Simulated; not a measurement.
# Mn2Cl4, r2SCAN: a self-consistent calculation at fixed positions

Program: an electronic-structure code (development build), plane waves with its own PAW datasets. The cell is a known structure type with other elements put in, at an estimated volume. It was generated, and needn't be a real material.

## Input

Lengths are in Å, energies in eV and positions fractional. Keys for the starting density, mixing and convergence are left out.

```yaml
crystal:
  lattice:
    - [5.95163025, 0.0, 0.0]
    - [0.0, 5.95163025, 0.0]
    - [0.0, 0.0, 3.91231413]
  atoms:
    - { symbol: Mn, position: [0.0, 0.0, 0.0], spin: 5.0 }
    - { symbol: Mn, position: [0.5, 0.5, 0.5], spin: -5.0 }
    - { symbol: Cl, position: [0.304, 0.304, 0.0] }
    - { symbol: Cl, position: [0.696, 0.696, 0.0] }
    - { symbol: Cl, position: [0.804, 0.196, 0.5] }
    - { symbol: Cl, position: [0.196, 0.804, 0.5] }
kpoints:
  mp_grid: { grid: [3, 3, 5], shift: [0.5, 0.5, 0.5] }
magnetization:
  spin_polarized: true
scf:
  occupations: { method: fermi_dirac }
hamiltonian:
  pseudopotentials: { kind: paw }
  xc: r2scan
basis:
  ecutwfc: 500
```

## Result

- Free energy: -12151.6595 eV per cell, -2025.2766 eV per atom (its zero depends on the PAW datasets)
- Energy extrapolated to zero smearing: -12151.6595 eV per cell
- Valence electrons: 58
- k-points at the start of the run: 12
- Spin: collinear
- Total spin moment of the cell: about 0.0 μB

Electrons near each atom are the smooth valence density's integral over a sphere (radii in Å: Mn 1.40, Cl 1.28). The spheres may overlap, only waves up to 11 Å⁻¹ are summed, and the values aren't ionic charges. The spin moments are the program's own, from other spheres that don't overlap.

| Atom | Electrons | Spin moment, μB |
|---|---|---|
| Mn 1 | 13.77 | 4.46 |
| Mn 2 | 13.77 | -4.46 |
| Cl 3 | 6.27 | -0.03 |
| Cl 4 | 6.27 | -0.03 |
| Cl 5 | 6.27 | 0.03 |
| Cl 6 | 6.27 | 0.03 |

Long-wave Fourier components of the smooth valence density, as its integral over the cell times exp(-iG·r), in electrons:

| h k l | d, Å | Re | Im |
|---|---|---|---|
| 1 1 0 | 4.208 | 26.0 | 0.00 |
| 1 -1 0 | 4.208 | 26.0 | 0.00 |
| 0 1 1 | 3.269 | 16.2 | 0.00 |
| 0 1 -1 | 3.269 | 16.2 | 0.00 |
| 1 0 1 | 3.269 | 16.2 | 0.00 |
| 1 0 -1 | 3.269 | 16.2 | 0.00 |
| 0 2 0 | 2.976 | 9.75 | 0.00 |
| 2 0 0 | 2.976 | 9.75 | 0.00 |
| 1 1 1 | 2.865 | -11.7 | 0.00 |
| 1 1 -1 | 2.865 | -11.7 | 0.00 |
| 1 -1 1 | 2.865 | 11.7 | 0.00 |
| 1 -1 -1 | 2.865 | 11.7 | 0.00 |
| 1 2 0 | 2.662 | 6.89 | 0.00 |
| 1 -2 0 | 2.662 | -6.89 | 0.00 |

This state isn't known to be the ground state.
